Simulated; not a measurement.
# La4Co2In6, a composed functional: a self-consistent calculation at fixed positions

Program: an electronic-structure code (development build), plane waves with its own PAW datasets. The cell is a known structure type with other elements put in, at an estimated volume. It was generated, and needn't be a real material.

## Input

Lengths are in Å, energies in eV and positions fractional. Keys for the starting density, mixing and convergence are left out.

```yaml
crystal:
  lattice:
    - [8.760024, 0.0, 0.0]
    - [-4.380012, 7.586404, 0.0]
    - [0.0, 0.0, 4.53675]
  atoms:
    - { symbol: La, position: [0.0, 0.0, 0.0] }
    - { symbol: La, position: [0.5, 0.0, 0.0] }
    - { symbol: La, position: [0.5, 0.5, 0.0] }
    - { symbol: La, position: [0.0, 0.5, 0.0] }
    - { symbol: Co, position: [0.3333, 0.6667, 0.5] }
    - { symbol: Co, position: [0.6666, 0.3333, 0.5] }
    - { symbol: In, position: [0.1702, 0.3403, 0.5] }
    - { symbol: In, position: [0.8299, 0.1702, 0.5] }
    - { symbol: In, position: [0.6597, 0.8299, 0.5] }
    - { symbol: In, position: [0.8298, 0.6597, 0.5] }
    - { symbol: In, position: [0.1701, 0.8298, 0.5] }
    - { symbol: In, position: [0.3403, 0.1701, 0.5] }
kpoints:
  mp_grid: { grid: [3, 3, 4], shift: [0.0, 0.0, 0.5] }
magnetization:
  spin_polarized: false
scf:
  occupations: { method: methfessel_paxton, width: 0.0642 }
  lower_state_search: "off"
hamiltonian:
  pseudopotentials: { kind: paw }
  xc: { exchange: rpw86, correlation: lda }
basis:
  ecutwfc: 420
```

## Result

- Free energy: -70060.6234 eV per cell, -5838.3853 eV per atom (its zero depends on the PAW datasets)
- Energy extrapolated to zero smearing: -70060.6206 eV per cell
- Valence electrons: 156
- k-points at the start of the run: 10
- Spin: not polarised

Electrons near each atom are the smooth valence density's integral over a sphere (radii in Å: La 1.40, Co 1.39, In 1.40). The spheres may overlap, only waves up to 11 Å⁻¹ are summed, and the values aren't ionic charges.

| Atom | Electrons |
|---|---|
| La 1 | 8.27 |
| La 2 | 8.22 |
| La 3 | 8.22 |
| La 4 | 8.22 |
| Co 5 | 16.69 |
| Co 6 | 16.69 |
| In 7 | 11.88 |
| In 8 | 11.88 |
| In 9 | 11.88 |
| In 10 | 11.88 |
| In 11 | 11.88 |
| In 12 | 11.88 |

Long-wave Fourier components of the smooth valence density, as its integral over the cell times exp(-iG·r), in electrons:

| h k l | d, Å | Re | Im |
|---|---|---|---|
| 0 1 0 | 7.586 | -6.16 | 0.00 |
| 1 0 0 | 7.586 | -6.17 | -0.01 |
| 1 -1 0 | 7.586 | -6.17 | 0.00 |
| 0 0 1 | 4.537 | -63.0 | 0.00 |
| 1 1 0 | 4.380 | 9.74 | 0.01 |
| 1 -2 0 | 4.380 | 9.74 | 0.01 |
| 2 -1 0 | 4.380 | 9.74 | 0.02 |
| 0 1 1 | 3.894 | 6.44 | 0.00 |
| 0 1 -1 | 3.894 | 6.44 | 0.00 |
| 1 0 1 | 3.894 | 6.44 | 0.00 |
| 1 0 -1 | 3.894 | 6.44 | 0.00 |
| 1 -1 1 | 3.894 | 6.44 | 0.00 |
| 1 -1 -1 | 3.894 | 6.44 | 0.00 |
| 0 2 0 | 3.793 | -19.0 | 0.00 |

This state isn't known to be the ground state.
